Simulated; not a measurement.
# Zn5Y, revPBE: a self-consistent calculation at fixed positions

Program: an electronic-structure code (development build), plane waves with its own PAW datasets. The cell is a known structure type with other elements put in, at an estimated volume, with no exact symmetry. It was generated, and needn't be a real material.

## Input

Lengths are in Å, energies in eV and positions fractional. Keys for the starting density, mixing and convergence are left out.

```yaml
crystal:
  lattice:
    - [2.69445818, 4.59576069, -0.02373093]
    - [-2.65296735, 4.571806, 0.07831388]
    - [-0.08624132, 0.02663279, 4.39683979]
  atoms:
    - { symbol: Zn, position: [0.561695, 0.487099, 0.549015] }
    - { symbol: Zn, position: [0.554855, 0.93417, 0.471643] }
    - { symbol: Zn, position: [0.922083, 0.481406, 0.473114] }
    - { symbol: Zn, position: [0.266703, 0.343597, 0.914643] }
    - { symbol: Zn, position: [0.721607, 0.660013, 0.035252] }
    - { symbol: "Y", position: [0.005332, 0.929774, 0.969881] }
kpoints:
  mp_grid: { grid: [4, 4, 4], shift: [0.5, 0.5, 0.5] }
magnetization:
  spin_polarized: false
scf:
  occupations: { method: fermi_dirac }
  lower_state_search: "off"
hamiltonian:
  pseudopotentials: { kind: paw }
  xc: revpbe
basis:
  ecutwfc: 420
```

## Result

- Free energy: -20465.5718 eV per cell, -3410.9286 eV per atom (its zero depends on the PAW datasets)
- Energy extrapolated to zero smearing: -20465.5346 eV per cell
- Valence electrons: 71
- k-points at the start of the run: 32
- Spin: not polarised

Electrons near each atom are the smooth valence density's integral over a sphere (radii in Å: Zn 1.40, Y 1.40). The spheres may overlap, only waves up to 11 Å⁻¹ are summed, and the values aren't ionic charges.

| Atom | Electrons |
|---|---|
| Zn 1 | 11.81 |
| Zn 2 | 11.52 |
| Zn 3 | 12.14 |
| Zn 4 | 11.34 |
| Zn 5 | 11.77 |
| Y 6 | 8.90 |

Long-wave Fourier components of the smooth valence density, as its integral over the cell times exp(-iG·r), in electrons:

| h k l | d, Å | Re | Im |
|---|---|---|---|
| 1 0 0 | 4.636 | -5.19 | 11.7 |
| 0 1 0 | 4.598 | -15.0 | 5.47 |
| 1 1 0 | 4.583 | -17.0 | -6.83 |
| 0 0 1 | 4.394 | -3.64 | 3.89 |
| 0 1 1 | 3.241 | 10.8 | -1.53 |
| 1 0 -1 | 3.234 | 4.84 | -8.10 |
| 1 1 1 | 3.192 | -4.07 | 13.5 |
| 1 1 -1 | 3.153 | 5.28 | 5.00 |
| 1 0 1 | 3.146 | 17.8 | -10.7 |
| 0 1 -1 | 3.116 | -0.47 | 4.54 |
| 1 -1 0 | 2.672 | 12.2 | -2.36 |
| 2 1 0 | 2.663 | 14.0 | -1.72 |
| 1 2 0 | 2.642 | 9.20 | 6.70 |
| 1 -1 -1 | 2.323 | 21.2 | -6.93 |

This state isn't known to be the ground state.
